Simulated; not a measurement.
# O6Ti2B2, PBE: a self-consistent calculation at fixed positions

Program: an electronic-structure code (development build), plane waves with its own PAW datasets. The cell matches entry 8103469 of the Crystallography Open Database, at 0.996 times its volume per atom.

## Input

Lengths are in Å, energies in eV and positions fractional. Keys for the starting density, mixing and convergence are left out.

```yaml
crystal:
  lattice:
    - [2.332682, 4.040323, 0.0]
    - [-2.332682, 4.040323, 0.0]
    - [0.0, -2.693545, 4.975732]
  atoms:
    - { symbol: O, position: [0.95163, 0.25, 0.75] }
    - { symbol: O, position: [0.54837, 0.95163, 0.75] }
    - { symbol: O, position: [0.25, 0.54837, 0.75] }
    - { symbol: O, position: [0.04837, 0.75, 0.25] }
    - { symbol: O, position: [0.45163, 0.04837, 0.25] }
    - { symbol: O, position: [0.75, 0.45163, 0.25] }
    - { symbol: Ti, position: [0.0, 0.0, 0.0] }
    - { symbol: Ti, position: [0.5, 0.5, 0.5] }
    - { symbol: B, position: [0.25, 0.25, 0.75] }
    - { symbol: B, position: [0.75, 0.75, 0.25] }
kpoints:
  mp_grid: { grid: [5, 5, 4], shift: [0.5, 0.5, 0.5] }
magnetization:
  spin_polarized: false
scf:
  occupations: { method: fermi_dirac }
  lower_state_search: "off"
hamiltonian:
  pseudopotentials: { kind: paw }
  xc: pbe
basis:
  ecutwfc: 420
```

## Result

- Free energy: -8726.4881 eV per cell, -872.6488 eV per atom (its zero depends on the PAW datasets)
- Energy extrapolated to zero smearing: -8726.3255 eV per cell
- Valence electrons: 66
- k-points at the start of the run: 30
- Spin: not polarised

Electrons near each atom are the smooth valence density's integral over a sphere (radii in Å: O 0.95, Ti 1.40, B 1.15). The spheres may overlap, only waves up to 11 Å⁻¹ are summed, and the values aren't ionic charges.

| Atom | Electrons |
|---|---|
| O 1 | 5.90 |
| O 2 | 5.90 |
| O 3 | 5.90 |
| O 4 | 5.90 |
| O 5 | 5.90 |
| O 6 | 5.90 |
| Ti 7 | 11.33 |
| Ti 8 | 11.33 |
| B 9 | 5.13 |
| B 10 | 5.13 |

Long-wave Fourier components of the smooth valence density, as its integral over the cell times exp(-iG·r), in electrons:

| h k l | d, Å | Re | Im |
|---|---|---|---|
| 1 0 -1 | 3.553 | 9.32 | 0.00 |
| 0 1 -1 | 3.553 | 9.32 | 0.00 |
| 1 1 0 | 3.553 | 9.32 | 0.00 |
| 1 0 1 | 2.741 | 18.8 | 0.00 |
| 0 1 1 | 2.741 | 18.8 | 0.00 |
| 1 1 -2 | 2.741 | 18.8 | 0.00 |
| 0 0 2 | 2.488 | -12.9 | 0.00 |
| 1 -1 0 | 2.333 | 2.50 | 0.00 |
| 2 1 -1 | 2.333 | 2.50 | 0.00 |
| 1 2 -1 | 2.333 | 2.50 | 0.00 |
| 1 -1 1 | 2.112 | -16.3 | 0.00 |
| 1 -1 -1 | 2.112 | 16.3 | 0.00 |
| 2 1 0 | 2.112 | 16.3 | 0.00 |
| 2 1 -2 | 2.112 | -16.3 | 0.00 |

This state isn't known to be the ground state.
